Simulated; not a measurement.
# PdMn3NSi4Tb2Ni2, r2SCAN: a self-consistent calculation at fixed positions

Program: an electronic-structure code (development build), plane waves with its own PAW datasets. The cell is a stack of two films. It was generated, and needn't be a real material.

## Input

Lengths are in Å, energies in eV and positions fractional. Keys for the starting density, mixing and convergence are left out.

```yaml
crystal:
  lattice:
    - [3.918242, -0.086863, 0.054076]
    - [0.086513, -4.026655, 0.036022]
    - [0.169159, -0.113142, 12.474398]
  atoms:
    - { symbol: Pd, position: [0.168678, 0.201404, 0.0861] }
    - { symbol: Mn, position: [0.767004, 0.223976, 0.246826] }
    - { symbol: Mn, position: [0.193454, 0.718324, 0.218177] }
    - { symbol: Mn, position: [0.652362, 0.710283, 0.076173] }
    - { symbol: "N", position: [0.726801, 0.763508, 0.234131] }
    - { symbol: Si, position: [0.02032, 0.289983, 0.391061] }
    - { symbol: Si, position: [0.565491, 0.799748, 0.387429] }
    - { symbol: Tb, position: [0.606144, 0.22381, 0.580607] }
    - { symbol: Tb, position: [0.533539, 0.709127, 0.879377] }
    - { symbol: Ni, position: [0.032877, 0.290418, 0.931439] }
    - { symbol: Ni, position: [0.084064, 0.793816, 0.485403] }
    - { symbol: Si, position: [0.07471, 0.261716, 0.767859] }
    - { symbol: Si, position: [0.082342, 0.757917, 0.667621] }
kpoints:
  mp_grid: { grid: [5, 5, 2], shift: [0.0, 0.0, 0.5] }
magnetization:
  spin_polarized: false
scf:
  occupations: { method: fermi_dirac }
  lower_state_search: standard
hamiltonian:
  pseudopotentials: { kind: paw }
  xc: r2scan
basis:
  ecutwfc: 500
```

## Result

- Free energy: -53230.5538 eV per cell, -4094.6580 eV per atom (its zero depends on the PAW datasets)
- Energy extrapolated to zero smearing: -53230.2923 eV per cell
- Valence electrons: 158
- k-points at the start of the run: 25
- Spin: not polarised

Electrons near each atom are the smooth valence density's integral over a sphere (radii in Å: Pd 1.40, Mn 1.40, N 1.02, Si 1.40, Tb 1.40, Ni 1.38). The spheres may overlap, only waves up to 11 Å⁻¹ are summed, and the values aren't ionic charges.

| Atom | Electrons |
|---|---|
| Pd 1 | 17.69 |
| Mn 2 | 15.21 |
| Mn 3 | 15.07 |
| Mn 4 | 14.58 |
| N 5 | 5.12 |
| Si 6 | 3.77 |
| Si 7 | 3.69 |
| Tb 8 | 16.92 |
| Tb 9 | 16.97 |
| Ni 10 | 18.48 |
| Ni 11 | 18.26 |
| Si 12 | 3.86 |
| Si 13 | 3.61 |

Long-wave Fourier components of the smooth valence density, as its integral over the cell times exp(-iG·r), in electrons:

| h k l | d, Å | Re | Im |
|---|---|---|---|
| 0 0 1 | 12.470 | 20.3 | -20.2 |
| 0 0 2 | 6.235 | 18.5 | -9.97 |
| 0 0 3 | 4.157 | -25.1 | 30.0 |
| 0 1 0 | 4.023 | 0.27 | 1.71 |
| 1 0 0 | 3.914 | 12.1 | 1.59 |
| 0 1 1 | 3.848 | -4.54 | -10.2 |
| 0 1 -1 | 3.810 | -18.8 | -1.86 |
| 1 0 1 | 3.764 | -0.72 | -15.2 |
| 1 0 -1 | 3.707 | 0.31 | 7.73 |
| 0 1 2 | 3.407 | -7.66 | -10.1 |
| 1 0 2 | 3.356 | 9.94 | -1.84 |
| 0 1 -2 | 3.354 | 12.8 | 4.76 |
| 1 0 -2 | 3.276 | 7.09 | -15.4 |
| 0 0 4 | 3.117 | 2.97 | 0.46 |

This state isn't known to be the ground state.
